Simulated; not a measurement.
# HoBr2Rb, PBE: a self-consistent calculation at fixed positions

Program: an electronic-structure code (development build), plane waves with its own PAW datasets. The cell is a known structure type with other elements put in, then strained and with its atoms displaced. It was generated, and needn't be a real material.

## Input

Lengths are in Å, energies in eV and positions fractional. Keys for the starting density, mixing and convergence are left out.

```yaml
crystal:
  lattice:
    - [4.044033, 0.009277, 0.100496]
    - [-2.013983, 3.490721, -0.081406]
    - [0.182468, -2.397479, 7.825783]
  atoms:
    - { symbol: Ho, position: [0.510322, 0.011325, 0.490895] }
    - { symbol: Br, position: [0.225088, 0.426982, 0.66376] }
    - { symbol: Br, position: [0.767624, 0.547081, 0.334824] }
    - { symbol: Rb, position: [0.987409, 0.981069, 0.988977] }
kpoints:
  mp_grid: { grid: [5, 5, 3], shift: [0.0, 0.0, 0.0] }
magnetization:
  spin_polarized: false
scf:
  occupations: { method: fermi_dirac }
  lower_state_search: "off"
hamiltonian:
  pseudopotentials: { kind: paw }
  xc: pbe
basis:
  ecutwfc: 420
```

## Result

- Free energy: -20154.8307 eV per cell, -5038.7077 eV per atom (its zero depends on the PAW datasets)
- Energy extrapolated to zero smearing: -20154.5249 eV per cell
- Valence electrons: 44
- k-points at the start of the run: 38
- Spin: not polarised

Electrons near each atom are the smooth valence density's integral over a sphere (radii in Å: Ho 1.40, Br 1.40, Rb 1.40). The spheres may overlap, only waves up to 11 Å⁻¹ are summed, and the values aren't ionic charges.

| Atom | Electrons |
|---|---|
| Ho 1 | 19.39 |
| Br 2 | 6.32 |
| Br 3 | 6.36 |
| Rb 4 | 7.49 |

Long-wave Fourier components of the smooth valence density, as its integral over the cell times exp(-iG·r), in electrons:

| h k l | d, Å | Re | Im |
|---|---|---|---|
| 0 0 1 | 7.797 | -17.9 | -0.60 |
| 0 0 2 | 3.898 | 17.2 | 2.54 |
| 1 0 0 | 3.485 | -9.14 | 1.38 |
| 0 1 -1 | 3.466 | -8.83 | 2.27 |
| 1 -1 0 | 3.426 | -8.34 | -0.39 |
| 1 -1 1 | 3.392 | 12.8 | 1.46 |
| 0 1 0 | 3.333 | 12.9 | -1.01 |
| 1 0 -1 | 3.328 | 12.9 | -1.87 |
| 1 0 1 | 3.053 | 22.7 | 0.64 |
| 0 1 -2 | 3.024 | 22.2 | -2.31 |
| 1 -1 -1 | 2.932 | 21.4 | -1.36 |
| 1 -1 2 | 2.869 | -5.40 | -1.42 |
| 0 1 1 | 2.776 | -5.43 | 1.23 |
| 1 0 -2 | 2.761 | -5.09 | 2.15 |

This state isn't known to be the ground state.
